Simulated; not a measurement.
# B5H9, PBE: a self-consistent calculation at fixed positions

Program: an electronic-structure code (development build), plane waves with its own PAW datasets. The cell is disordered. It was generated, and needn't be a real material.

## Input

Lengths are in Å, energies in eV and positions fractional. Keys for the starting density, mixing and convergence are left out.

```yaml
crystal:
  lattice:
    - [5.862591, -0.000199, -0.673158]
    - [0.162301, 4.97786, -0.707438]
    - [0.68482, -0.894097, 4.937488]
  atoms:
    - { symbol: B, position: [0.850226, 0.363581, 0.625977] }
    - { symbol: H, position: [0.462962, 0.42951, 0.979604] }
    - { symbol: H, position: [0.222094, 0.262435, 0.573937] }
    - { symbol: H, position: [0.145537, 0.543134, 0.87056] }
    - { symbol: H, position: [0.484544, 0.387779, 0.479317] }
    - { symbol: H, position: [0.133436, 0.762466, 0.632445] }
    - { symbol: B, position: [0.449016, 0.982207, 0.114959] }
    - { symbol: B, position: [0.799452, 0.293357, 0.103464] }
    - { symbol: B, position: [0.029334, 0.884479, 0.255246] }
    - { symbol: B, position: [0.647853, 0.798259, 0.504652] }
    - { symbol: H, position: [0.885222, 0.81743, 0.841383] }
    - { symbol: H, position: [0.330719, 0.018467, 0.716933] }
    - { symbol: H, position: [0.124914, 0.385992, 0.311956] }
    - { symbol: H, position: [0.324141, 0.632101, 0.335334] }
kpoints:
  mp_grid: { grid: [3, 4, 4], shift: [0.0, 0.5, 0.0] }
magnetization:
  spin_polarized: false
scf:
  occupations: { method: fermi_dirac }
  lower_state_search: "off"
hamiltonian:
  pseudopotentials: { kind: paw }
  xc: pbe
basis:
  ecutwfc: 420
```

## Result

- Free energy: -892.0336 eV per cell, -63.7167 eV per atom (its zero depends on the PAW datasets)
- Energy extrapolated to zero smearing: -891.9611 eV per cell
- Valence electrons: 24
- k-points at the start of the run: 24
- Spin: not polarised

Electrons near each atom are the smooth valence density's integral over a sphere (radii in Å: B 1.15, H 0.66). The spheres may overlap, only waves up to 11 Å⁻¹ are summed, and the values aren't ionic charges.

| Atom | Electrons |
|---|---|
| B 1 | 1.93 |
| H 2 | 0.44 |
| H 3 | 0.45 |
| H 4 | 0.45 |
| H 5 | 0.45 |
| H 6 | 0.44 |
| B 7 | 1.88 |
| B 8 | 1.92 |
| B 9 | 1.92 |
| B 10 | 1.91 |
| H 11 | 0.46 |
| H 12 | 0.46 |
| H 13 | 0.45 |
| H 14 | 0.44 |

Long-wave Fourier components of the smooth valence density, as its integral over the cell times exp(-iG·r), in electrons:

| h k l | d, Å | Re | Im |
|---|---|---|---|
| 1 0 0 | 5.890 | 0.75 | 0.77 |
| 0 0 1 | 4.815 | -1.51 | -1.51 |
| 0 1 0 | 4.779 | 0.14 | 0.05 |
| 0 1 -1 | 4.080 | 0.70 | 0.33 |
| 1 1 0 | 3.821 | 0.14 | -0.55 |
| 1 0 1 | 3.803 | -0.59 | 0.43 |
| 1 0 -1 | 3.657 | 0.03 | -0.36 |
| 1 -1 0 | 3.610 | -1.76 | -0.41 |
| 1 1 -1 | 3.379 | 0.71 | 2.26 |
| 1 -1 1 | 3.330 | -1.24 | -1.08 |
| 0 1 1 | 2.965 | 0.74 | -1.48 |
| 2 0 0 | 2.945 | 0.12 | 0.89 |
| 1 1 1 | 2.715 | 0.90 | -0.41 |
| 1 -1 -1 | 2.586 | -1.92 | -0.67 |

This state isn't known to be the ground state.
